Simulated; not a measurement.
# PtAs3, r2SCAN: a self-consistent calculation at fixed positions

Program: an electronic-structure code (development build), plane waves with its own PAW datasets. The cell is a known structure type with other elements put in, at an estimated volume. It was generated, and needn't be a real material.

## Input

Lengths are in Å, energies in eV and positions fractional. Keys for the starting density, mixing and convergence are left out.

```yaml
crystal:
  lattice:
    - [4.42123, 0.0, 0.0]
    - [0.0, 4.42123, 0.0]
    - [0.0, 0.0, 4.42123]
  atoms:
    - { symbol: Pt, position: [0.0, 0.0, 0.0] }
    - { symbol: As, position: [0.0, 0.5, 0.5] }
    - { symbol: As, position: [0.5, 0.0, 0.5] }
    - { symbol: As, position: [0.5, 0.5, 0.0] }
kpoints:
  mp_grid: { grid: [4, 4, 4], shift: [0.0, 0.0, 0.0] }
magnetization:
  spin_polarized: false
scf:
  occupations: { method: gaussian, width: 0.0241 }
  lower_state_search: "off"
hamiltonian:
  pseudopotentials: { kind: paw }
  xc: r2scan
basis:
  ecutwfc: 500
```

## Result

- Free energy: -27127.6210 eV per cell, -6781.9052 eV per atom (its zero depends on the PAW datasets)
- Energy extrapolated to zero smearing: -27127.6185 eV per cell
- Valence electrons: 63
- k-points at the start of the run: 10
- Spin: not polarised

Electrons near each atom are the smooth valence density's integral over a sphere (radii in Å: Pt 1.40, As 1.40). The spheres may overlap, only waves up to 11 Å⁻¹ are summed, and the values aren't ionic charges.

| Atom | Electrons |
|---|---|
| Pt 1 | 16.71 |
| As 2 | 13.63 |
| As 3 | 13.63 |
| As 4 | 13.63 |

Long-wave Fourier components of the smooth valence density, as its integral over the cell times exp(-iG·r), in electrons:

| h k l | d, Å | Re | Im |
|---|---|---|---|
| 0 0 1 | 4.421 | 2.02 | 0.00 |
| 0 1 0 | 4.421 | 2.02 | 0.00 |
| 1 0 0 | 4.421 | 2.02 | 0.00 |
| 0 1 1 | 3.126 | 1.07 | 0.00 |
| 0 1 -1 | 3.126 | 1.07 | 0.00 |
| 1 0 1 | 3.126 | 1.07 | 0.00 |
| 1 0 -1 | 3.126 | 1.07 | 0.00 |
| 1 1 0 | 3.126 | 1.07 | 0.00 |
| 1 -1 0 | 3.126 | 1.07 | 0.00 |
| 1 1 1 | 2.553 | 35.7 | 0.00 |
| 1 1 -1 | 2.553 | 35.7 | 0.00 |
| 1 -1 1 | 2.553 | 35.7 | 0.00 |
| 1 -1 -1 | 2.553 | 35.7 | 0.00 |
| 0 0 2 | 2.211 | 31.0 | 0.00 |

This state isn't known to be the ground state.
